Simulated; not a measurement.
# Ti2O4, r2SCAN50: a self-consistent calculation at fixed positions

Program: an electronic-structure code (development build), plane waves with its own PAW datasets. The cell is strained, with displaced atoms. It was generated, and needn't be a real material.

## Input

Lengths are in Å, energies in eV and positions fractional. Keys for the starting density, mixing and convergence are left out.

```yaml
crystal:
  lattice:
    - [-1.94519193, 1.78956181, 4.94154903]
    - [1.79214388, -1.9027517, 4.92570636]
    - [1.92437259, 1.88193236, -4.98653934]
  atoms:
    - { symbol: Ti, position: [0.9941416, 0.01761112, 0.0075063], spin: 1.0 }
    - { symbol: Ti, position: [0.74168676, 0.23745484, 0.47730971], spin: 1.0 }
    - { symbol: O, position: [0.16323707, 0.18569895, 0.97602748] }
    - { symbol: O, position: [0.90305996, 0.39503822, 0.45840331] }
    - { symbol: O, position: [0.58177052, 0.05059302, 0.49428616] }
    - { symbol: O, position: [0.81482486, 0.8311821, 0.00442988] }
kpoints:
  mp_grid: { grid: [3, 3, 4], shift: [0, 0, 0] }
magnetization:
  spin_polarized: true
scf:
  occupations: { method: fermi_dirac, width: 0.0365 }
hamiltonian:
  pseudopotentials: { kind: paw }
  xc: r2scan50
basis:
  ecutwfc: 500
```

## Result

The hybrid ran on the mesh above. Its free energy and density were then corrected to a 5×5×7 mesh, by adding the change that an r2SCAN run showed between the two meshes.

- Free energy: -7281.2825 eV per cell, -1213.5471 eV per atom (its zero depends on the PAW datasets)
- Valence electrons: 48
- k-points at the start of the run: 19
- Spin: collinear, with every site's spin moment under 0.01 μB

Electrons near each atom are the smooth valence density's integral over a sphere (radii in Å: Ti 1.40, O 0.95). The spheres may overlap, only waves up to 11 Å⁻¹ are summed, and the values aren't ionic charges.

| Atom | Electrons |
|---|---|
| Ti 1 | 12.29 |
| Ti 2 | 12.88 |
| O 3 | 5.96 |
| O 4 | 6.03 |
| O 5 | 5.97 |
| O 6 | 5.97 |

Long-wave Fourier components of the smooth valence density, as its integral over the cell times exp(-iG·r), in electrons:

| h k l | d, Å | Re | Im |
|---|---|---|---|
| 1 1 -1 | 4.931 | -0.87 | 0.67 |
| 1 0 -1 | 3.514 | 10.5 | -11.5 |
| 0 1 -1 | 3.467 | 11.7 | 10.5 |
| 0 1 0 | 3.440 | 13.4 | -13.3 |
| 1 0 0 | 3.413 | 11.5 | 13.5 |
| 1 -1 0 | 2.627 | -0.06 | 3.09 |
| 0 0 1 | 2.596 | 0.14 | -1.91 |
| 2 1 -2 | 2.502 | -1.25 | -1.32 |
| 1 2 -2 | 2.478 | -2.63 | 2.40 |
| 2 2 -2 | 2.465 | 8.55 | -0.69 |
| 1 2 -1 | 2.424 | -0.28 | -1.76 |
| 2 1 -1 | 2.420 | -2.42 | 1.80 |
| 1 1 -2 | 2.335 | 0.77 | 0.22 |
| 2 0 -1 | 2.324 | 2.41 | 0.30 |

This state isn't known to be the ground state. A hybrid can settle in a wrong state on a partly filled d or f shell, so these values are doubtful.
